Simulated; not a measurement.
# Nd4Pb2Zn10, PBE: a self-consistent calculation at fixed positions

Program: an electronic-structure code (development build), plane waves with its own PAW datasets. The cell is strained, with displaced atoms. It was generated, and needn't be a real material.

## Input

Lengths are in Å, energies in eV and positions fractional. Keys for the starting density, mixing and convergence are left out.

```yaml
crystal:
  lattice:
    - [4.394696, -0.115768, -0.013086]
    - [2.413105, -8.20841, 0.256754]
    - [0.026758, 0.288885, -9.609466]
  atoms:
    - { symbol: Nd, position: [0.761105, 0.362126, 0.779973] }
    - { symbol: Nd, position: [0.167847, 0.582563, 0.249452] }
    - { symbol: Nd, position: [0.999294, 0.99594, 0.014944] }
    - { symbol: Nd, position: [0.013626, 0.980622, 0.513073] }
    - { symbol: Pb, position: [0.441562, 0.089717, 0.726934] }
    - { symbol: Pb, position: [0.476404, 0.888964, 0.255921] }
    - { symbol: Zn, position: [0.103436, 0.635766, 0.880971] }
    - { symbol: Zn, position: [0.888659, 0.372545, 0.399348] }
    - { symbol: Zn, position: [0.790814, 0.355307, 0.098098] }
    - { symbol: Zn, position: [0.122039, 0.658819, 0.651511] }
    - { symbol: Zn, position: [0.211621, 0.403629, 0.996916] }
    - { symbol: Zn, position: [0.657857, 0.645359, 0.511905] }
    - { symbol: Zn, position: [0.614104, 0.697656, 0.99184] }
    - { symbol: Zn, position: [0.374624, 0.295771, 0.561256] }
    - { symbol: Zn, position: [0.585621, 0.775512, 0.77241] }
    - { symbol: Zn, position: [0.351612, 0.191768, 0.204069] }
kpoints:
  mp_grid: { grid: [4, 3, 2], shift: [0.0, 0.0, 0.5] }
magnetization:
  spin_polarized: false
scf:
  occupations: { method: fermi_dirac }
  lower_state_search: "off"
hamiltonian:
  pseudopotentials: { kind: paw }
  xc: pbe
basis:
  ecutwfc: 420
```

## Result

- Free energy: -86321.7947 eV per cell, -5395.1122 eV per atom (its zero depends on the PAW datasets)
- Energy extrapolated to zero smearing: -86320.4955 eV per cell
- Valence electrons: 204
- k-points at the start of the run: 12
- Spin: not polarised

Electrons near each atom are the smooth valence density's integral over a sphere (radii in Å: Nd 1.40, Pb 1.40, Zn 1.40). The spheres may overlap, only waves up to 11 Å⁻¹ are summed, and the values aren't ionic charges.

| Atom | Electrons |
|---|---|
| Nd 1 | 11.59 |
| Nd 2 | 11.53 |
| Nd 3 | 11.51 |
| Nd 4 | 11.54 |
| Pb 5 | 12.37 |
| Pb 6 | 12.25 |
| Zn 7 | 11.75 |
| Zn 8 | 11.24 |
| Zn 9 | 11.45 |
| Zn 10 | 11.48 |
| Zn 11 | 11.62 |
| Zn 12 | 11.29 |
| Zn 13 | 11.49 |
| Zn 14 | 11.39 |
| Zn 15 | 11.53 |
| Zn 16 | 11.26 |

Long-wave Fourier components of the smooth valence density, as its integral over the cell times exp(-iG·r), in electrons:

| h k l | d, Å | Re | Im |
|---|---|---|---|
| 0 0 1 | 9.595 | 7.67 | 9.62 |
| 0 1 0 | 8.130 | -19.4 | 3.84 |
| 0 1 -1 | 6.404 | 6.08 | 3.73 |
| 0 1 1 | 6.020 | -18.1 | -0.28 |
| 0 0 2 | 4.797 | 2.80 | -11.5 |
| 1 1 0 | 4.296 | -19.9 | -8.50 |
| 0 1 -2 | 4.250 | 2.45 | 6.96 |
| 1 0 0 | 4.183 | -2.48 | -6.24 |
| 0 2 0 | 4.065 | -12.9 | 0.84 |
| 0 1 2 | 4.023 | -24.0 | -10.4 |
| 1 1 -1 | 3.933 | 10.7 | -1.29 |
| 1 1 1 | 3.909 | -11.5 | 1.91 |
| 1 0 1 | 3.868 | -2.63 | -5.13 |
| 0 2 -1 | 3.830 | -14.9 | 16.5 |

This state isn't known to be the ground state.
